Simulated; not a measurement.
# TiS, PBE: a self-consistent calculation at fixed positions

Program: an electronic-structure code (development build), plane waves with its own PAW datasets. The cell is a known structure type with other elements put in, at an estimated volume. It was generated, and needn't be a real material.

## Input

Lengths are in Å, energies in eV and positions fractional. Keys for the starting density, mixing and convergence are left out.

```yaml
crystal:
  lattice:
    - [0.0, 2.82227243, 2.82227243]
    - [2.82227243, 0.0, 2.82227243]
    - [2.82227243, 2.82227243, 0.0]
  atoms:
    - { symbol: Ti, position: [0.0, 0.0, 0.0], spin: 2.0 }
    - { symbol: S, position: [0.25, 0.25, 0.25] }
kpoints:
  mp_grid: { grid: [6, 6, 6], shift: [0.0, 0.0, 0.0] }
magnetization:
  spin_polarized: true
scf:
  occupations: { method: fermi_dirac, width: 0.0603 }
hamiltonian:
  pseudopotentials: { kind: paw }
  xc: pbe
basis:
  ecutwfc: 420
```

## Result

- Free energy: -3403.5837 eV per cell, -1701.7919 eV per atom (its zero depends on the PAW datasets)
- Energy extrapolated to zero smearing: -3403.5646 eV per cell
- Valence electrons: 18
- k-points at the start of the run: 16
- Spin: collinear
- Total spin moment of the cell: about 1.1 μB

Electrons near each atom are the smooth valence density's integral over a sphere (radii in Å: Ti 1.40, S 1.32). The spheres may overlap, only waves up to 11 Å⁻¹ are summed, and the values aren't ionic charges. The spin moments are the program's own, from other spheres that don't overlap.

| Atom | Electrons | Spin moment, μB |
|---|---|---|
| Ti 1 | 10.85 | 0.82 |
| S 2 | 5.50 | -0.02 |

Long-wave Fourier components of the smooth valence density, as its integral over the cell times exp(-iG·r), in electrons:

| h k l | d, Å | Re | Im |
|---|---|---|---|
| 0 1 0 | 3.259 | 7.72 | -3.02 |
| 1 0 0 | 3.259 | 7.72 | -3.02 |
| 1 1 1 | 3.259 | 7.72 | 3.02 |
| 0 0 1 | 3.259 | 7.72 | -3.02 |
| 0 1 1 | 2.822 | 4.58 | 0.00 |
| 1 0 1 | 2.822 | 4.58 | 0.00 |
| 1 1 0 | 2.822 | 4.58 | 0.00 |
| 1 2 1 | 1.996 | 5.68 | 0.00 |
| 1 -1 0 | 1.996 | 5.68 | 0.00 |
| 2 1 1 | 1.996 | 5.68 | 0.00 |
| 1 1 2 | 1.996 | 5.68 | 0.00 |
| 0 1 -1 | 1.996 | 5.68 | 0.00 |
| 1 0 -1 | 1.996 | 5.68 | 0.00 |
| 0 2 1 | 1.702 | 3.83 | 0.20 |

This state isn't known to be the ground state.
